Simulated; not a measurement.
# Zn2Na2Sb2, PBEsol with spin-orbit coupling: a self-consistent calculation at fixed positions

Program: an electronic-structure code (development build), plane waves with its own PAW datasets. The cell is strained, with displaced atoms. It was generated, and needn't be a real material.

## Input

Lengths are in Å, energies in eV and positions fractional. Keys for the starting density, mixing and convergence are left out.

```yaml
crystal:
  lattice:
    - [4.426661, -0.098936, 0.046381]
    - [-0.098936, 4.521148, -0.000674]
    - [0.078241, -0.001136, 7.527643]
  atoms:
    - { symbol: Zn, position: [0.744778, 0.243742, 0.505043] }
    - { symbol: Zn, position: [0.245331, 0.739098, 0.50326] }
    - { symbol: Na, position: [0.240484, 0.23841, 0.15449] }
    - { symbol: Na, position: [0.756461, 0.753792, 0.840526] }
    - { symbol: Sb, position: [0.233607, 0.246702, 0.710192] }
    - { symbol: Sb, position: [0.752466, 0.739383, 0.278453] }
kpoints:
  mp_grid: { grid: [4, 4, 3], shift: [0.0, 0.0, 0.0] }
magnetization:
  noncollinear: true
  spin_orbit: true
scf:
  occupations: { method: methfessel_paxton, width: 0.1064 }
hamiltonian:
  pseudopotentials: { kind: paw_fr }
  xc: pbesol
basis:
  ecutwfc: 420
```

## Result

- Free energy: -22336.1483 eV per cell, -3722.6914 eV per atom (its zero depends on the PAW datasets)
- Energy extrapolated to zero smearing: -22336.1482 eV per cell
- Valence electrons: 72
- k-points at the start of the run: 26
- Spin: spinor wavefunctions, with every site's spin moment under 0.01 μB

Electrons near each atom are the smooth valence density's integral over a sphere (radii in Å: Zn 1.40, Na 1.40, Sb 1.40). The spheres may overlap, only waves up to 11 Å⁻¹ are summed, and the values aren't ionic charges.

| Atom | Electrons |
|---|---|
| Zn 1 | 11.20 |
| Zn 2 | 11.20 |
| Na 3 | 8.20 |
| Na 4 | 8.21 |
| Sb 5 | 13.23 |
| Sb 6 | 13.17 |

Long-wave Fourier components of the smooth valence density, as the integral over the cell of the density times exp(-iG·r), in electrons:

| h k l | d, Å | Re | Im |
|---|---|---|---|
| 0 0 1 | 7.526 | -19.0 | 0.50 |
| 0 1 0 | 4.518 | -0.10 | -0.02 |
| 1 0 0 | 4.423 | 2.11 | 0.07 |
| 0 1 1 | 3.874 | 9.70 | 1.21 |
| 0 1 -1 | 3.873 | -8.22 | -0.05 |
| 1 0 1 | 3.848 | 8.80 | 1.34 |
| 1 0 -1 | 3.779 | -8.35 | -0.25 |
| 0 0 2 | 3.763 | -6.05 | -2.52 |
| 1 -1 0 | 3.233 | 15.0 | 0.20 |
| 1 1 0 | 3.093 | -14.4 | -0.59 |
| 1 -1 1 | 2.986 | 19.0 | -1.00 |
| 1 -1 -1 | 2.954 | 21.7 | -0.09 |
| 1 0 2 | 2.896 | -20.1 | -1.42 |
| 0 1 2 | 2.892 | -19.4 | -1.45 |

This state isn't known to be the ground state.
